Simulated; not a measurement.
# Pt2K4Br12, r2SCAN: a self-consistent calculation at fixed positions

Program: an electronic-structure code (development build), plane waves with its own PAW datasets. The cell is disordered. It was generated, and needn't be a real material.

## Input

Lengths are in Å, energies in eV and positions fractional. Keys for the starting density, mixing and convergence are left out.

```yaml
crystal:
  lattice:
    - [9.135694, -2.116408, 0.093126]
    - [-0.187094, 9.153535, 0.407848]
    - [-0.060093, 0.028087, 7.29039]
  atoms:
    - { symbol: Pt, position: [0.803898, 0.609377, 0.43749] }
    - { symbol: Pt, position: [0.410111, 0.71123, 0.550337] }
    - { symbol: K, position: [0.281173, 0.356919, 0.338973] }
    - { symbol: K, position: [0.727249, 0.929413, 0.18292] }
    - { symbol: K, position: [0.439182, 0.140724, 0.933855] }
    - { symbol: K, position: [0.101584, 0.680307, 0.105508] }
    - { symbol: Br, position: [0.840652, 0.337126, 0.236057] }
    - { symbol: Br, position: [0.618588, 0.493971, 0.108751] }
    - { symbol: Br, position: [0.309586, 0.989426, 0.430021] }
    - { symbol: Br, position: [0.071843, 0.893672, 0.703288] }
    - { symbol: Br, position: [0.808544, 0.317798, 0.771732] }
    - { symbol: Br, position: [0.942169, 0.143705, 0.513256] }
    - { symbol: Br, position: [0.590262, 0.212933, 0.488183] }
    - { symbol: Br, position: [0.359153, 0.494057, 0.884534] }
    - { symbol: Br, position: [0.016831, 0.144906, 0.903895] }
    - { symbol: Br, position: [0.660203, 0.955713, 0.692143] }
    - { symbol: Br, position: [0.06646, 0.559488, 0.655157] }
    - { symbol: Br, position: [0.78448, 0.706793, 0.826762] }
kpoints:
  mp_grid: { grid: [2, 2, 3], shift: [0.5, 0.5, 0.5] }
magnetization:
  spin_polarized: false
scf:
  occupations: { method: fermi_dirac, width: 0.0114 }
  lower_state_search: "off"
hamiltonian:
  pseudopotentials: { kind: paw }
  xc: r2scan
basis:
  ecutwfc: 500
```

## Result

- Free energy: -64759.8733 eV per cell, -3597.7707 eV per atom (its zero depends on the PAW datasets)
- Energy extrapolated to zero smearing: -64759.8685 eV per cell
- Valence electrons: 156
- k-points at the start of the run: 6
- Spin: not polarised

Electrons near each atom are the smooth valence density's integral over a sphere (radii in Å: Pt 1.40, K 1.40, Br 1.40). The spheres may overlap, only waves up to 11 Å⁻¹ are summed, and the values aren't ionic charges.

| Atom | Electrons |
|---|---|
| Pt 1 | 16.53 |
| Pt 2 | 16.52 |
| K 3 | 7.79 |
| K 4 | 7.78 |
| K 5 | 7.78 |
| K 6 | 7.78 |
| Br 7 | 5.91 |
| Br 8 | 5.94 |
| Br 9 | 5.96 |
| Br 10 | 5.92 |
| Br 11 | 5.93 |
| Br 12 | 5.96 |
| Br 13 | 5.96 |
| Br 14 | 5.99 |
| Br 15 | 5.95 |
| Br 16 | 5.95 |
| Br 17 | 5.92 |
| Br 18 | 5.93 |

Long-wave Fourier components of the smooth valence density, as the integral over the cell of the density times exp(-iG·r), in electrons:

| h k l | d, Å | Re | Im |
|---|---|---|---|
| 1 0 0 | 9.092 | -1.26 | 15.1 |
| 0 1 0 | 8.874 | -12.8 | 12.0 |
| 1 -1 0 | 7.309 | -3.87 | -1.57 |
| 0 0 1 | 7.282 | -25.0 | 6.51 |
| 0 1 1 | 5.773 | -0.14 | -6.32 |
| 1 0 1 | 5.721 | 9.66 | -1.02 |
| 1 1 0 | 5.691 | -2.12 | -3.75 |
| 1 0 -1 | 5.647 | -0.65 | -2.71 |
| 0 1 -1 | 5.495 | 9.33 | -23.4 |
| 1 -1 -1 | 5.240 | 15.1 | 0.13 |
| 1 -1 1 | 5.081 | -1.01 | -7.50 |
| 1 1 1 | 4.575 | 2.15 | 27.7 |
| 2 0 0 | 4.546 | -10.2 | 19.6 |
| 2 -1 0 | 4.521 | 10.5 | -5.38 |

This state isn't known to be the ground state.
